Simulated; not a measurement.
# S, PBE: a self-consistent calculation at fixed positions

Program: an electronic-structure code (development build), plane waves with its own PAW datasets. The system is an isolated atom, molecule or cluster in a periodic box.

## Input

Lengths are in Å, energies in eV and positions fractional. Keys for the starting density, mixing and convergence are left out.

```yaml
crystal:
  lattice:
    - [8.808221, 0.0, 0.0]
    - [0.0, 10.989653, 0.0]
    - [0.0, 0.0, 11.607317]
  atoms:
    - { symbol: S, position: [0.309336, 0.935854, 0.43124] }
kpoints:
  mp_grid: { grid: [1, 1, 1], shift: [0.0, 0.0, 0.0] }
magnetization:
  spin_polarized: false
scf:
  occupations: { method: gaussian, width: 0.0357 }
  lower_state_search: "off"
hamiltonian:
  pseudopotentials: { kind: paw }
  xc: pbe
basis:
  ecutwfc: 420
```

## Result

- Free energy: -898.0236 eV per cell, -898.0236 eV per atom (its zero depends on the PAW datasets)
- Energy extrapolated to zero smearing: -897.9961 eV per cell
- Valence electrons: 6
- k-points at the start of the run: 1
- Spin: not polarised

Electrons near each atom are the smooth valence density's integral over a sphere (radii in Å: S 1.32). The spheres may overlap, only waves up to 11 Å⁻¹ are summed, and the values aren't ionic charges.

| Atom | Electrons |
|---|---|
| S 1 | 4.69 |

Long-wave Fourier components of the smooth valence density, as its integral over the cell times exp(-iG·r), in electrons:

| h k l | d, Å | Re | Im |
|---|---|---|---|
| 0 0 1 | 11.607 | -5.12 | -2.36 |
| 0 1 0 | 10.990 | 5.15 | 2.20 |
| 1 0 0 | 8.808 | -1.96 | -5.02 |
| 0 1 1 | 7.980 | -3.53 | -3.90 |
| 0 1 -1 | 7.980 | -5.26 | 0.15 |
| 1 0 1 | 7.017 | -0.30 | 5.06 |
| 1 0 -1 | 7.017 | 3.65 | 3.51 |
| 1 1 0 | 6.873 | 0.15 | -5.03 |
| 1 -1 0 | 6.873 | -3.53 | -3.59 |
| 1 1 1 | 5.914 | -2.11 | 4.24 |
| 1 1 -1 | 5.914 | 1.85 | 4.36 |
| 1 -1 1 | 5.914 | 1.60 | 4.46 |
| 1 -1 -1 | 5.914 | 4.43 | 1.68 |
| 0 0 2 | 5.804 | 3.05 | 3.57 |

This state isn't known to be the ground state.
